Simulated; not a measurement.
# CoP, PBE +U with spin-orbit coupling: a self-consistent calculation at fixed positions

Program: an electronic-structure code (development build), plane waves with its own PAW datasets. The cell is a known structure type with other elements put in, at an estimated volume. It was generated, and needn't be a real material.

## Input

Lengths are in Å, energies in eV and positions fractional. Keys for the starting density, mixing and convergence are left out.

```yaml
crystal:
  lattice:
    - [0.0, 2.51512587, 2.51512587]
    - [2.51512587, 0.0, 2.51512587]
    - [2.51512587, 2.51512587, 0.0]
  atoms:
    - { symbol: Co, position: [0.0, 0.0, 0.0] }
    - { symbol: P, position: [0.5, 0.5, 0.5] }
kpoints:
  mp_grid: { grid: [6, 6, 6], shift: [0.0, 0.0, 0.0] }
magnetization:
  noncollinear: true
  spin_orbit: true
scf:
  occupations: { method: fermi_dirac }
hamiltonian:
  pseudopotentials: { kind: paw_fr }
  xc: pbe
  hubbard:
    projectors: all-electron-ortho-atomic
    sites: [{ species: Co, l: d, u_eff: 2.76 }]
basis:
  ecutwfc: 420
```

## Result

- Free energy: -5879.6527 eV per cell, -2939.8263 eV per atom (its zero depends on the PAW datasets)
- Energy extrapolated to zero smearing: -5879.6262 eV per cell
- Valence electrons: 22
- k-points at the start of the run: 16
- Spin: spinor wavefunctions, with every site's spin moment under 0.01 μB

Electrons near each atom are the smooth valence density's integral over a sphere (radii in Å: Co 1.39, P 1.39). The spheres may overlap, only waves up to 11 Å⁻¹ are summed, and the values aren't ionic charges.

| Atom | Electrons |
|---|---|
| Co 1 | 16.49 |
| P 2 | 4.37 |

Eigenvalues of the Hubbard occupation matrices (spin and orbital together):

- Co 1 3d: 0.54 0.54 0.54 0.54 0.96 0.96 0.96 0.96 0.96 0.96

Long-wave Fourier components of the smooth valence density, as its integral over the cell times exp(-iG·r), in electrons:

| h k l | d, Å | Re | Im |
|---|---|---|---|
| 0 0 1 | 2.904 | 10.8 | 0.00 |
| 0 1 0 | 2.904 | 10.8 | 0.00 |
| 1 0 0 | 2.904 | 10.8 | 0.00 |
| 1 1 1 | 2.904 | 10.8 | 0.00 |
| 0 1 1 | 2.515 | 12.4 | 0.00 |
| 1 0 1 | 2.515 | 12.4 | 0.00 |
| 1 1 0 | 2.515 | 12.4 | 0.00 |
| 0 1 -1 | 1.778 | 8.66 | 0.00 |
| 1 0 -1 | 1.778 | 8.66 | 0.00 |
| 1 1 2 | 1.778 | 8.66 | 0.00 |
| 1 2 1 | 1.778 | 8.66 | 0.00 |
| 1 -1 0 | 1.778 | 8.66 | 0.00 |
| 2 1 1 | 1.778 | 8.66 | 0.00 |
| 0 1 2 | 1.517 | 7.38 | 0.00 |

A later search on this cell and these settings reached a state 200 meV per atom lower, so the state above isn't the ground state.
